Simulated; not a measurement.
# SrGa, a composed functional: a self-consistent calculation at fixed positions

Program: an electronic-structure code (development build), plane waves with its own PAW datasets. The cell is a known structure type with other elements put in, then strained and with its atoms displaced. It was generated, and needn't be a real material.

## Input

Lengths are in Å, energies in eV and positions fractional. Keys for the starting density, mixing and convergence are left out.

```yaml
crystal:
  lattice:
    - [-0.014176, 2.998003, 2.982051]
    - [2.95398, 0.01383, 2.954045]
    - [2.937305, 2.953322, 0.030504]
  atoms:
    - { symbol: Sr, position: [0.982907, 0.967875, 0.056369] }
    - { symbol: Ga, position: [0.467675, 0.525108, 0.484473] }
kpoints:
  mp_grid: { grid: [5, 5, 5], shift: [0.5, 0.5, 0.0] }
magnetization:
  spin_polarized: false
scf:
  occupations: { method: gaussian, width: 0.0313 }
  lower_state_search: "off"
hamiltonian:
  pseudopotentials: { kind: paw }
  xc:
    exchange: { pbe: { weight: 1.0, kappa: 0.917, mu: 0.143 } }
    correlation: { pbe: { weight: 1.0, beta: 0.0635 } }
basis:
  ecutwfc: 420
```

## Result

- Free energy: -7246.9912 eV per cell, -3623.4956 eV per atom (its zero depends on the PAW datasets)
- Energy extrapolated to zero smearing: -7246.9903 eV per cell
- Valence electrons: 23
- k-points at the start of the run: 63
- Spin: not polarised

Electrons near each atom are the smooth valence density's integral over a sphere (radii in Å: Sr 1.40, Ga 1.40). The spheres may overlap, only waves up to 11 Å⁻¹ are summed, and the values aren't ionic charges.

| Atom | Electrons |
|---|---|
| Sr 1 | 8.19 |
| Ga 2 | 12.00 |

Long-wave Fourier components of the smooth valence density, as its integral over the cell times exp(-iG·r), in electrons:

| h k l | d, Å | Re | Im |
|---|---|---|---|
| 1 0 0 | 3.449 | -4.18 | -1.39 |
| 1 1 1 | 3.427 | -4.26 | -1.63 |
| 0 1 0 | 3.406 | -4.34 | 2.60 |
| 0 0 1 | 3.380 | -4.63 | -2.79 |
| 1 0 1 | 2.968 | 12.9 | 1.62 |
| 0 1 1 | 2.953 | 13.4 | -1.21 |
| 1 1 0 | 2.952 | 13.2 | 1.75 |
| 2 1 1 | 2.114 | 9.45 | 2.61 |
| 1 -1 0 | 2.104 | 9.35 | 2.28 |
| 1 2 1 | 2.089 | 9.72 | 0.30 |
| 1 0 -1 | 2.087 | 9.43 | 1.91 |
| 1 1 2 | 2.083 | 9.31 | 0.69 |
| 0 1 -1 | 2.073 | 9.06 | -0.45 |
| 2 0 1 | 1.803 | -3.84 | -3.31 |

This state isn't known to be the ground state.
